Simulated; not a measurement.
# C6NH9Br2, r2SCAN: a self-consistent calculation at fixed positions

Program: an electronic-structure code (development build), plane waves with its own PAW datasets. The system is an isolated atom, molecule or cluster in a periodic box.

## Input

Lengths are in Å, energies in eV and positions fractional. Keys for the starting density, mixing and convergence are left out.

```yaml
crystal:
  lattice:
    - [12.05309, 0.0, 0.0]
    - [0.0, 12.066926, 0.0]
    - [0.0, 0.0, 15.105198]
  atoms:
    - { symbol: C, position: [0.595648992, 0.521281986, 0.674293508] }
    - { symbol: "N", position: [0.626233952, 0.470050426, 0.613501871] }
    - { symbol: C, position: [0.632886304, 0.51865494, 0.518328575] }
    - { symbol: C, position: [0.591144858, 0.476066228, 0.441858223] }
    - { symbol: C, position: [0.605665639, 0.543056498, 0.357912514] }
    - { symbol: C, position: [0.491526068, 0.599922119, 0.333482962] }
    - { symbol: C, position: [0.394490692, 0.529779407, 0.334066864] }
    - { symbol: H, position: [0.572853293, 0.608422677, 0.662575702] }
    - { symbol: H, position: [0.5897878, 0.485599718, 0.736342392] }
    - { symbol: H, position: [0.669115107, 0.608208485, 0.514900728] }
    - { symbol: Br, position: [0.520430265, 0.330042654, 0.459091688] }
    - { symbol: H, position: [0.669578488, 0.598033193, 0.369509956] }
    - { symbol: Br, position: [0.647739671, 0.445241297, 0.263657608] }
    - { symbol: H, position: [0.483696923, 0.669957346, 0.386151069] }
    - { symbol: H, position: [0.50385292, 0.641038662, 0.274975193] }
    - { symbol: H, position: [0.373228202, 0.512075426, 0.411996382] }
    - { symbol: H, position: [0.330421512, 0.567436288, 0.305906856] }
    - { symbol: H, position: [0.414463104, 0.449829945, 0.306982925] }
kpoints:
  mp_grid: { grid: [1, 1, 1], shift: [0.0, 0.0, 0.0] }
magnetization:
  spin_polarized: false
scf:
  occupations: { method: fixed }
  lower_state_search: "off"
hamiltonian:
  pseudopotentials: { kind: paw }
  xc: r2scan
basis:
  ecutwfc: 500
```

## Result

- Free energy: -7621.6676 eV per cell, -423.4260 eV per atom (its zero depends on the PAW datasets)
- Valence electrons: 52
- k-points at the start of the run: 1
- Spin: not polarised

Electrons near each atom are the smooth valence density's integral over a sphere (radii in Å: C 1.06, N 1.02, H 0.66, Br 1.40). The spheres may overlap, only waves up to 11 Å⁻¹ are summed, and the values aren't ionic charges.

| Atom | Electrons |
|---|---|
| C 1 | 5.19 |
| N 2 | 5.52 |
| C 3 | 4.39 |
| C 4 | 4.35 |
| C 5 | 4.49 |
| C 6 | 4.72 |
| C 7 | 4.77 |
| H 8 | 0.87 |
| H 9 | 0.95 |
| H 10 | 0.78 |
| Br 11 | 6.13 |
| H 12 | 0.96 |
| Br 13 | 6.24 |
| H 14 | 0.81 |
| H 15 | 0.98 |
| H 16 | 0.75 |
| H 17 | 1.01 |
| H 18 | 0.90 |

Long-wave Fourier components of the smooth valence density, as its integral over the cell times exp(-iG·r), in electrons:

| h k l | d, Å | Re | Im |
|---|---|---|---|
| 0 0 1 | 15.105 | -31.2 | -15.3 |
| 0 1 0 | 12.067 | -43.4 | -1.38 |
| 1 0 0 | 12.053 | -39.4 | 17.1 |
| 0 1 1 | 9.428 | 26.2 | 14.1 |
| 0 1 -1 | 9.428 | 24.4 | -9.86 |
| 1 0 1 | 9.421 | 23.6 | 1.17 |
| 1 0 -1 | 9.421 | 25.1 | -21.6 |
| 1 1 0 | 8.528 | 34.1 | -14.1 |
| 1 -1 0 | 8.528 | 30.3 | -16.4 |
| 0 0 2 | 7.553 | -2.53 | 10.8 |
| 1 1 1 | 7.426 | -19.6 | -3.82 |
| 1 1 -1 | 7.426 | -19.4 | 17.1 |
| 1 -1 1 | 7.426 | -16.5 | 4.73 |
| 1 -1 -1 | 7.426 | -21.1 | 18.2 |

This state isn't known to be the ground state.
